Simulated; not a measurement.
# Tm2Rh4, PBE0: a self-consistent calculation at fixed positions

Program: an electronic-structure code (development build), plane waves with its own PAW datasets. The cell is a known structure type with other elements put in, at an estimated volume. It was generated, and needn't be a real material.

## Input

Lengths are in Å, energies in eV and positions fractional. Keys for the starting density, mixing and convergence are left out.

```yaml
crystal:
  lattice:
    - [0.0, 3.692367, 3.692367]
    - [3.692367, 0.0, 3.692367]
    - [3.692367, 3.692367, 0.0]
  atoms:
    - { symbol: Tm, position: [0.0, 0.0, 0.0] }
    - { symbol: Tm, position: [0.25, 0.25, 0.25] }
    - { symbol: Rh, position: [0.625, 0.625, 0.625] }
    - { symbol: Rh, position: [0.125, 0.625, 0.625] }
    - { symbol: Rh, position: [0.625, 0.625, 0.125] }
    - { symbol: Rh, position: [0.625, 0.125, 0.625] }
kpoints:
  mp_grid: { grid: [3, 3, 3], shift: [0, 0, 0] }
magnetization:
  spin_polarized: false
scf:
  occupations: { method: fermi_dirac }
hamiltonian:
  pseudopotentials: { kind: paw }
  xc: pbe0
basis:
  ecutwfc: 420
```

## Result

The hybrid ran on the mesh above. Its free energy and density were then corrected to a 4×4×4 mesh, by adding the change that a PBE run showed between the two meshes.

- Free energy: -51434.1394 eV per cell, -8572.3566 eV per atom (its zero depends on the PAW datasets)
- Valence electrons: 114
- Spin: not polarised

Electrons near each atom are the smooth valence density's integral over a sphere (radii in Å: Tm 1.40, Rh 1.40). The spheres may overlap, only waves up to 11 Å⁻¹ are summed, and the values aren't ionic charges.

| Atom | Electrons |
|---|---|
| Tm 1 | 20.79 |
| Tm 2 | 20.79 |
| Rh 3 | 16.57 |
| Rh 4 | 16.57 |
| Rh 5 | 16.57 |
| Rh 6 | 16.57 |

Long-wave Fourier components of the smooth valence density, as its integral over the cell times exp(-iG·r), in electrons:

| h k l | d, Å | Re | Im |
|---|---|---|---|
| 0 1 0 | 4.264 | -0.53 | 0.54 |
| 1 0 0 | 4.264 | -0.54 | 0.53 |
| 0 0 1 | 4.264 | -0.53 | 0.54 |
| 1 1 1 | 4.264 | -0.54 | -0.53 |
| 1 -1 0 | 2.611 | 28.4 | -0.01 |
| 0 1 -1 | 2.611 | 28.5 | 0.00 |
| 1 0 -1 | 2.611 | 28.4 | -0.01 |
| 1 1 2 | 2.611 | 28.4 | 0.01 |
| 1 2 1 | 2.611 | 28.4 | 0.01 |
| 2 1 1 | 2.611 | 28.5 | 0.00 |
| 1 -1 1 | 2.227 | 23.7 | -23.7 |
| 1 -1 -1 | 2.227 | 23.7 | 23.7 |
| 0 1 2 | 2.227 | 23.7 | 23.7 |
| 0 2 1 | 2.227 | 23.7 | 23.7 |

This state isn't known to be the ground state.
